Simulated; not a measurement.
# YbF2Si2, a composed functional: a self-consistent calculation at fixed positions

Program: an electronic-structure code (development build), plane waves with its own PAW datasets. The cell is a known structure type with other elements put in, at an estimated volume. It was generated, and needn't be a real material.

## Input

Lengths are in Å, energies in eV and positions fractional. Keys for the starting density, mixing and convergence are left out.

```yaml
crystal:
  lattice:
    - [0.0, 3.90087, 0.0]
    - [3.90087, 0.0, 0.0]
    - [1.950435, 1.950435, -4.720398]
  atoms:
    - { symbol: Yb, position: [0.0, 0.0, 0.0] }
    - { symbol: F, position: [0.75, 0.25, 0.5] }
    - { symbol: F, position: [0.25, 0.75, 0.5] }
    - { symbol: Si, position: [0.3745, 0.3745, 0.251] }
    - { symbol: Si, position: [0.6255, 0.6255, 0.749] }
kpoints:
  mp_grid: { grid: [5, 5, 4], shift: [0.0, 0.0, 0.0] }
magnetization:
  spin_polarized: false
scf:
  occupations: { method: tetrahedron }
  lower_state_search: standard
hamiltonian:
  pseudopotentials: { kind: paw }
  xc: { exchange: r2scan, correlation: pbe }
basis:
  ecutwfc: 500
```

## Result

- Free energy: -16698.2957 eV per cell, -3339.6591 eV per atom (its zero depends on the PAW datasets)
- Valence electrons: 46
- k-points at the start of the run: 33
- Spin: not polarised

Electrons near each atom are the smooth valence density's integral over a sphere (radii in Å: Yb 1.40, F 0.96, Si 1.40). The spheres may overlap, only waves up to 11 Å⁻¹ are summed, and the values aren't ionic charges.

| Atom | Electrons |
|---|---|
| Yb 1 | 22.09 |
| F 2 | 6.73 |
| F 3 | 6.73 |
| Si 4 | 3.23 |
| Si 5 | 3.23 |

Long-wave Fourier components of the smooth valence density, as its integral over the cell times exp(-iG·r), in electrons:

| h k l | d, Å | Re | Im |
|---|---|---|---|
| 0 0 1 | 4.720 | 7.86 | 0.00 |
| 0 1 0 | 3.605 | 15.7 | 0.00 |
| 0 1 1 | 3.605 | 15.7 | 0.00 |
| 1 0 0 | 3.605 | 15.7 | 0.00 |
| 1 0 1 | 3.605 | 15.7 | 0.00 |
| 1 1 1 | 2.758 | 6.59 | 0.00 |
| 1 -1 0 | 2.758 | 6.59 | 0.00 |
| 0 1 2 | 2.449 | 14.9 | 0.00 |
| 0 1 -1 | 2.449 | 14.9 | 0.00 |
| 1 0 2 | 2.449 | 14.9 | 0.00 |
| 1 0 -1 | 2.449 | 14.9 | 0.00 |
| 1 1 0 | 2.381 | 23.5 | 0.00 |
| 1 1 2 | 2.381 | 23.5 | 0.00 |
| 1 -1 1 | 2.381 | 23.5 | 0.00 |

This state isn't known to be the ground state.
